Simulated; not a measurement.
# Ga7N8, r2SCAN: a self-consistent calculation at fixed positions

Program: an electronic-structure code (development build), plane waves with its own PAW datasets. The cell is a crystal's, with a point defect. It was generated, and needn't be a real material.

## Input

Lengths are in Å, energies in eV and positions fractional. Keys for the starting density, mixing and convergence are left out.

```yaml
crystal:
  lattice:
    - [0.0, 4.45608074, 4.45608074]
    - [4.45608074, 0.0, 4.45608074]
    - [4.45608074, 4.45608074, 0.0]
  atoms:
    - { symbol: Ga, position: [0.0, 0.0, 0.5] }
    - { symbol: Ga, position: [0.0, 0.5, 0.0] }
    - { symbol: Ga, position: [0.0, 0.5, 0.5] }
    - { symbol: Ga, position: [0.5, 0.0, 0.0] }
    - { symbol: Ga, position: [0.5, 0.0, 0.5] }
    - { symbol: Ga, position: [0.5, 0.5, 0.0] }
    - { symbol: Ga, position: [0.5, 0.5, 0.5] }
    - { symbol: "N", position: [0.134011029, 0.134011029, 0.134011029], spin: 0.75 }
    - { symbol: "N", position: [0.134011029, 0.134011029, 0.597966914], spin: 0.75 }
    - { symbol: "N", position: [0.134011029, 0.597966914, 0.134011029], spin: 0.75 }
    - { symbol: "N", position: [0.125, 0.625, 0.625] }
    - { symbol: "N", position: [0.597966914, 0.134011029, 0.134011029], spin: 0.75 }
    - { symbol: "N", position: [0.625, 0.125, 0.625] }
    - { symbol: "N", position: [0.625, 0.625, 0.125] }
    - { symbol: "N", position: [0.625, 0.625, 0.625] }
kpoints:
  mp_grid: { grid: [4, 4, 4], shift: [0.0, 0.0, 0.0] }
magnetization:
  spin_polarized: true
scf:
  occupations: { method: fermi_dirac }
hamiltonian:
  pseudopotentials: { kind: paw }
  xc: r2scan
basis:
  ecutwfc: 500
```

## Result

- Free energy: -29613.6767 eV per cell, -1974.2451 eV per atom (its zero depends on the PAW datasets)
- Energy extrapolated to zero smearing: -29613.6710 eV per cell
- Valence electrons: 131
- k-points at the start of the run: 8
- Spin: collinear
- Total spin moment of the cell: about 3.0 μB

Electrons near each atom are the smooth valence density's integral over a sphere (radii in Å: Ga 1.40, N 1.02). The spheres may overlap, only waves up to 11 Å⁻¹ are summed, and the values aren't ionic charges. The spin moments are the program's own, from other spheres that don't overlap.

| Atom | Electrons | Spin moment, μB |
|---|---|---|
| Ga 1 | 13.25 | 0.00 |
| Ga 2 | 13.25 | 0.00 |
| Ga 3 | 13.25 | 0.00 |
| Ga 4 | 13.25 | 0.00 |
| Ga 5 | 13.25 | 0.00 |
| Ga 6 | 13.25 | 0.00 |
| Ga 7 | 13.19 | 0.00 |
| N 8 | 4.90 | 0.58 |
| N 9 | 4.90 | 0.58 |
| N 10 | 4.90 | 0.58 |
| N 11 | 5.07 | 0.01 |
| N 12 | 4.90 | 0.58 |
| N 13 | 5.07 | 0.01 |
| N 14 | 5.07 | 0.01 |
| N 15 | 5.07 | 0.01 |

Long-wave Fourier components of the smooth valence density, as its integral over the cell times exp(-iG·r), in electrons:

| h k l | d, Å | Re | Im |
|---|---|---|---|
| 0 0 1 | 5.145 | -12.2 | -1.02 |
| 0 1 0 | 5.145 | -12.2 | -1.02 |
| 1 0 0 | 5.145 | -12.2 | -1.02 |
| 1 1 1 | 5.145 | -12.2 | 1.02 |
| 0 1 1 | 4.456 | -12.6 | 0.00 |
| 1 0 1 | 4.456 | -12.6 | 0.00 |
| 1 1 0 | 4.456 | -12.6 | 0.00 |
| 0 1 -1 | 3.151 | -9.10 | 0.00 |
| 1 0 -1 | 3.151 | -9.10 | 0.00 |
| 1 1 2 | 3.151 | -9.10 | 0.00 |
| 1 2 1 | 3.151 | -9.10 | 0.00 |
| 1 -1 0 | 3.151 | -9.10 | 0.00 |
| 2 1 1 | 3.151 | -9.10 | 0.00 |
| 0 1 2 | 2.687 | -8.52 | 0.48 |

This state isn't known to be the ground state.
